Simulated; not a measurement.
# ReF6K2, a composed functional: a self-consistent calculation at fixed positions

Program: an electronic-structure code (development build), plane waves with its own PAW datasets. The cell is strained, with displaced atoms. It was generated, and needn't be a real material.

## Input

Lengths are in Å, energies in eV and positions fractional. Keys for the starting density, mixing and convergence are left out.

```yaml
crystal:
  lattice:
    - [2.877735, 4.966357, -0.022181]
    - [-2.873165, 4.963718, -0.000918]
    - [-0.016568, -0.010392, 4.440523]
  atoms:
    - { symbol: Re, position: [0.992764, 0.015729, 0.014655] }
    - { symbol: F, position: [0.327556, 0.838537, 0.238236] }
    - { symbol: F, position: [0.863288, 0.31745, 0.252564] }
    - { symbol: F, position: [0.835162, 0.841577, 0.250397] }
    - { symbol: F, position: [0.169338, 0.163755, 0.803816] }
    - { symbol: F, position: [0.176396, 0.683813, 0.776153] }
    - { symbol: F, position: [0.684917, 0.169257, 0.797313] }
    - { symbol: K, position: [0.320747, 0.322064, 0.286243] }
    - { symbol: K, position: [0.641718, 0.681207, 0.681758] }
kpoints:
  mp_grid: { grid: [2, 2, 3], shift: [0, 0, 0] }
magnetization:
  spin_polarized: false
scf:
  occupations: { method: fermi_dirac, width: 0.0327 }
hamiltonian:
  pseudopotentials: { kind: paw }
  xc:
    exchange: pbe
    correlation: pbe
    exx: [{ coeff: 0.195, omega: 0.974 }, { coeff: 0.045 }]
basis:
  ecutwfc: 420
```

## Result

The hybrid ran on the mesh above. Its free energy and density were then corrected to a 4×4×4 mesh, by adding the change that a PBE run showed between the two meshes.

- Free energy: -18796.7271 eV per cell, -2088.5252 eV per atom (its zero depends on the PAW datasets)
- Valence electrons: 75
- k-points at the start of the run: 8
- Spin: not polarised

Electrons near each atom are the smooth valence density's integral over a sphere (radii in Å: Re 1.40, F 0.96, K 1.40). The spheres may overlap, only waves up to 11 Å⁻¹ are summed, and the values aren't ionic charges.

| Atom | Electrons |
|---|---|
| Re 1 | 14.89 |
| F 2 | 6.79 |
| F 3 | 6.83 |
| F 4 | 6.77 |
| F 5 | 6.82 |
| F 6 | 6.76 |
| F 7 | 6.84 |
| K 8 | 7.84 |
| K 9 | 7.85 |

Long-wave Fourier components of the smooth valence density, as the integral over the cell of the density times exp(-iG·r), in electrons:

| h k l | d, Å | Re | Im |
|---|---|---|---|
| 1 0 0 | 4.978 | 12.1 | -1.18 |
| 0 1 0 | 4.974 | 13.6 | -1.22 |
| 1 1 0 | 4.965 | 12.0 | -2.56 |
| 0 0 1 | 4.440 | 11.9 | -2.15 |
| 1 0 -1 | 3.328 | 10.8 | 0.97 |
| 0 1 1 | 3.319 | 11.2 | -4.88 |
| 1 1 -1 | 3.317 | 11.8 | -1.13 |
| 0 1 -1 | 3.306 | 12.6 | -2.42 |
| 1 1 1 | 3.302 | 10.9 | 2.57 |
| 1 0 1 | 3.299 | 11.6 | -4.35 |
| 1 -1 0 | 2.875 | 6.81 | 3.84 |
| 2 1 0 | 2.870 | 6.34 | 1.00 |
| 1 2 0 | 2.868 | 6.63 | 0.74 |
| 2 0 0 | 2.489 | -11.6 | 1.34 |

This state isn't known to be the ground state.
